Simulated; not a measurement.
# Mo4N4, r2SCAN: a self-consistent calculation at fixed positions

Program: an electronic-structure code (development build), plane waves with its own PAW datasets. The cell is a known structure type with other elements put in, at an estimated volume. It was generated, and needn't be a real material.

## Input

Lengths are in Å, energies in eV and positions fractional. Keys for the starting density, mixing and convergence are left out.

```yaml
crystal:
  lattice:
    - [6.141811, 0.0, 0.0]
    - [0.0, 4.681263, 0.0]
    - [-2.916161, 0.0, 11.219394]
  atoms:
    - { symbol: Mo, position: [0.699, 0.081, 0.392] }
    - { symbol: Mo, position: [0.301, 0.581, 0.108] }
    - { symbol: Mo, position: [0.301, 0.919, 0.608] }
    - { symbol: Mo, position: [0.699, 0.419, 0.892] }
    - { symbol: "N", position: [0.169, 0.17, 0.853] }
    - { symbol: "N", position: [0.831, 0.67, 0.647] }
    - { symbol: "N", position: [0.831, 0.83, 0.147] }
    - { symbol: "N", position: [0.169, 0.33, 0.353] }
kpoints:
  mp_grid: { grid: [3, 4, 2], shift: [0.5, 0.5, 0.5] }
magnetization:
  spin_polarized: false
scf:
  occupations: { method: fermi_dirac }
  lower_state_search: "off"
hamiltonian:
  pseudopotentials: { kind: paw }
  xc: r2scan
basis:
  ecutwfc: 500
```

## Result

- Free energy: -21356.6567 eV per cell, -2669.5821 eV per atom (its zero depends on the PAW datasets)
- Energy extrapolated to zero smearing: -21356.1157 eV per cell
- Valence electrons: 76
- k-points at the start of the run: 6
- Spin: not polarised

Electrons near each atom are the smooth valence density's integral over a sphere (radii in Å: Mo 1.40, N 1.02). The spheres may overlap, only waves up to 11 Å⁻¹ are summed, and the values aren't ionic charges.

| Atom | Electrons |
|---|---|
| Mo 1 | 11.82 |
| Mo 2 | 11.82 |
| Mo 3 | 11.82 |
| Mo 4 | 11.82 |
| N 5 | 4.10 |
| N 6 | 4.10 |
| N 7 | 4.10 |
| N 8 | 4.10 |

Long-wave Fourier components of the smooth valence density, as the integral over the cell of the density times exp(-iG·r), in electrons:

| h k l | d, Å | Re | Im |
|---|---|---|---|
| 1 0 0 | 5.944 | -5.49 | 0.00 |
| 0 0 2 | 5.610 | 4.64 | 0.00 |
| 1 0 -2 | 4.715 | 19.1 | 0.00 |
| 0 1 1 | 4.320 | -22.4 | 0.00 |
| 0 1 -1 | 4.320 | -22.4 | 0.00 |
| 1 1 0 | 3.678 | 4.89 | 0.00 |
| 1 -1 0 | 3.678 | -4.89 | 0.00 |
| 1 1 -1 | 3.668 | -13.9 | 0.00 |
| 1 -1 -1 | 3.668 | -13.9 | 0.00 |
| 1 0 2 | 3.647 | -24.7 | 0.00 |
| 0 1 2 | 3.594 | 29.5 | 0.00 |
| 0 1 -2 | 3.594 | -29.5 | 0.00 |
| 1 1 1 | 3.344 | 31.3 | 0.00 |
| 1 -1 1 | 3.344 | 31.3 | 0.00 |

This state isn't known to be the ground state.
